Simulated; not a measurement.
# HgAg2I4, PBE: a self-consistent calculation at fixed positions

Program: an electronic-structure code (development build), plane waves with its own PAW datasets. The cell is disordered. It was generated, and needn't be a real material.

## Input

Lengths are in Å, energies in eV and positions fractional. Keys for the starting density, mixing and convergence are left out.

```yaml
crystal:
  lattice:
    - [6.223042, 1.058935, -0.683449]
    - [0.763697, 7.208742, -0.506005]
    - [0.626462, -0.416064, 6.036845]
  atoms:
    - { symbol: Hg, position: [0.733271, 0.815287, 0.229478] }
    - { symbol: Ag, position: [0.55656, 0.255189, 0.753578] }
    - { symbol: I, position: [0.581902, 0.716795, 0.709192] }
    - { symbol: I, position: [0.192313, 0.530316, 0.419516] }
    - { symbol: I, position: [0.014741, 0.40068, 0.910045] }
    - { symbol: I, position: [0.206716, 0.044727, 0.359413] }
    - { symbol: Ag, position: [0.039184, 0.910883, 0.835972] }
kpoints:
  mp_grid: { grid: [3, 3, 3], shift: [0.5, 0.0, 0.0] }
magnetization:
  spin_polarized: false
scf:
  occupations: { method: fermi_dirac }
  lower_state_search: "off"
hamiltonian:
  pseudopotentials: { kind: paw }
  xc: pbe
basis:
  ecutwfc: 420
```

## Result

- Free energy: -59043.8834 eV per cell, -8434.8405 eV per atom (its zero depends on the PAW datasets)
- Energy extrapolated to zero smearing: -59043.7766 eV per cell
- Valence electrons: 126
- k-points at the start of the run: 14
- Spin: not polarised

Electrons near each atom are the smooth valence density's integral over a sphere (radii in Å: Hg 1.40, Ag 1.40, I 1.40). The spheres may overlap, only waves up to 11 Å⁻¹ are summed, and the values aren't ionic charges.

| Atom | Electrons |
|---|---|
| Hg 1 | 18.43 |
| Ag 2 | 17.71 |
| I 3 | 14.98 |
| I 4 | 14.97 |
| I 5 | 14.98 |
| I 6 | 14.97 |
| Ag 7 | 17.71 |

Long-wave Fourier components of the smooth valence density, as its integral over the cell times exp(-iG·r), in electrons:

| h k l | d, Å | Re | Im |
|---|---|---|---|
| 0 1 0 | 6.929 | 5.60 | 13.1 |
| 1 0 0 | 6.102 | 9.76 | -2.82 |
| 0 0 1 | 6.034 | -2.14 | 17.6 |
| 1 1 0 | 5.374 | -13.4 | 4.47 |
| 0 1 -1 | 4.865 | -10.8 | 3.72 |
| 1 0 1 | 4.330 | 6.99 | 7.19 |
| 0 1 1 | 4.290 | 15.4 | -10.9 |
| 1 0 -1 | 4.252 | 22.0 | 24.7 |
| 1 1 -1 | 4.186 | 1.32 | -26.2 |
| 1 -1 0 | 4.057 | 17.7 | 0.12 |
| 1 1 1 | 3.859 | -2.62 | 21.5 |
| 1 -1 1 | 3.510 | 12.3 | -9.96 |
| 0 2 0 | 3.464 | -3.92 | 19.5 |
| 1 2 0 | 3.449 | 24.6 | -18.4 |

This state isn't known to be the ground state.
